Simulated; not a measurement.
# H2O4In2, a composed functional: a self-consistent calculation at fixed positions

Program: an electronic-structure code (development build), plane waves with its own PAW datasets. The cell is a known structure type with other elements put in, at an estimated volume, with no exact symmetry. It was generated, and needn't be a real material.

## Input

Lengths are in Å, energies in eV and positions fractional. Keys for the starting density, mixing and convergence are left out.

```yaml
crystal:
  lattice:
    - [5.2739798, 0.05832851, -0.00467411]
    - [0.05056658, 4.46745039, 0.0123866]
    - [-0.00290618, 0.00888303, 3.2535185]
  atoms:
    - { symbol: H, position: [0.499549, 0.206202, 0.040686] }
    - { symbol: H, position: [0.028008, 0.753272, 0.489798] }
    - { symbol: O, position: [0.599797, 0.013406, 0.023487] }
    - { symbol: O, position: [0.120904, 0.984318, 0.478939] }
    - { symbol: O, position: [0.35797, 0.475808, 0.996208] }
    - { symbol: O, position: [0.877063, 0.505668, 0.533027] }
    - { symbol: In, position: [0.006675, 0.28266, 0.021649] }
    - { symbol: In, position: [0.495717, 0.756001, 0.521456] }
kpoints:
  mp_grid: { grid: [4, 4, 6], shift: [0.0, 0.0, 0.5] }
magnetization:
  spin_polarized: false
scf:
  occupations: { method: methfessel_paxton, width: 0.044 }
  lower_state_search: "off"
hamiltonian:
  pseudopotentials: { kind: paw }
  xc: { exchange: r2scan, correlation: pbesol }
basis:
  ecutwfc: 500
```

## Result

- Free energy: -13555.2768 eV per cell, -1694.4096 eV per atom (its zero depends on the PAW datasets)
- Energy extrapolated to zero smearing: -13555.2768 eV per cell
- Valence electrons: 52
- k-points at the start of the run: 48
- Spin: not polarised

Electrons near each atom are the smooth valence density's integral over a sphere (radii in Å: H 0.66, O 0.95, In 1.40). The spheres may overlap, only waves up to 11 Å⁻¹ are summed, and the values aren't ionic charges.

| Atom | Electrons |
|---|---|
| H 1 | 1.05 |
| H 2 | 0.79 |
| O 3 | 5.96 |
| O 4 | 5.85 |
| O 5 | 5.81 |
| O 6 | 5.85 |
| In 7 | 11.85 |
| In 8 | 11.66 |

Long-wave Fourier components of the smooth valence density, as the integral over the cell of the density times exp(-iG·r), in electrons:

| h k l | d, Å | Re | Im |
|---|---|---|---|
| 1 0 0 | 5.273 | 0.00 | -1.91 |
| 0 1 0 | 4.467 | -1.43 | -0.33 |
| 1 1 0 | 3.446 | -3.14 | -14.2 |
| 1 -1 0 | 3.371 | -2.87 | 13.8 |
| 0 0 1 | 3.253 | 0.10 | -0.41 |
| 1 0 -1 | 2.771 | 1.26 | 0.20 |
| 1 0 1 | 2.767 | 0.09 | -2.05 |
| 0 1 1 | 2.637 | -3.40 | -17.5 |
| 2 0 0 | 2.636 | 15.0 | -0.19 |
| 0 1 -1 | 2.623 | 0.35 | -13.6 |
| 1 1 1 | 2.369 | -2.09 | 10.4 |
| 1 1 -1 | 2.362 | -3.34 | 10.9 |
| 1 -1 -1 | 2.347 | -1.25 | 10.0 |
| 1 -1 1 | 2.335 | -0.64 | 9.59 |

This state isn't known to be the ground state.
